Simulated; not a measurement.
# PrRbTe2, LDA: a self-consistent calculation at fixed positions

Program: an electronic-structure code (development build), plane waves with its own PAW datasets. The cell is a known structure type with other elements put in, then strained and with its atoms displaced. It was generated, and needn't be a real material.

## Input

Lengths are in Å, energies in eV and positions fractional. Keys for the starting density, mixing and convergence are left out.

```yaml
crystal:
  lattice:
    - [4.557748, -0.041191, 0.024985]
    - [-2.314547, 3.987499, 0.041116]
    - [0.067981, -2.535094, 8.130766]
  atoms:
    - { symbol: Pr, position: [0.964218, 0.99174, 0.990364] }
    - { symbol: Rb, position: [0.522724, 0.043783, 0.514905] }
    - { symbol: Te, position: [0.275822, 0.573532, 0.772615] }
    - { symbol: Te, position: [0.789501, 0.497042, 0.202319] }
kpoints:
  mp_grid: { grid: [5, 5, 3], shift: [0.0, 0.5, 0.5] }
magnetization:
  spin_polarized: false
scf:
  occupations: { method: fermi_dirac }
  lower_state_search: "off"
hamiltonian:
  pseudopotentials: { kind: paw }
  xc: lda
basis:
  ecutwfc: 420
```

## Result

- Free energy: -23581.8589 eV per cell, -5895.4647 eV per atom (its zero depends on the PAW datasets)
- Energy extrapolated to zero smearing: -23581.5895 eV per cell
- Valence electrons: 54
- k-points at the start of the run: 38
- Spin: not polarised

Electrons near each atom are the smooth valence density's integral over a sphere (radii in Å: Pr 1.40, Rb 1.40, Te 1.40). The spheres may overlap, only waves up to 11 Å⁻¹ are summed, and the values aren't ionic charges.

| Atom | Electrons |
|---|---|
| Pr 1 | 10.40 |
| Rb 2 | 7.49 |
| Te 3 | 14.26 |
| Te 4 | 14.23 |

Long-wave Fourier components of the smooth valence density, as its integral over the cell times exp(-iG·r), in electrons:

| h k l | d, Å | Re | Im |
|---|---|---|---|
| 0 0 1 | 8.164 | 9.92 | 1.92 |
| 0 0 2 | 4.082 | -7.72 | -3.45 |
| 1 -1 0 | 3.933 | -4.48 | 0.50 |
| 0 1 -1 | 3.898 | 2.58 | 0.82 |
| 1 0 0 | 3.885 | 2.87 | 2.27 |
| 0 1 0 | 3.803 | -8.91 | 3.77 |
| 1 -1 1 | 3.783 | -9.94 | -0.23 |
| 1 0 -1 | 3.709 | -8.26 | 6.98 |
| 1 -1 -1 | 3.344 | 29.0 | 0.65 |
| 1 0 1 | 3.337 | 30.9 | -1.86 |
| 0 1 -2 | 3.288 | 29.5 | -8.26 |
| 0 1 1 | 3.124 | -6.82 | 3.50 |
| 1 -1 2 | 3.084 | -1.76 | 1.40 |
| 1 0 -2 | 3.027 | -6.83 | 3.61 |

This state isn't known to be the ground state.
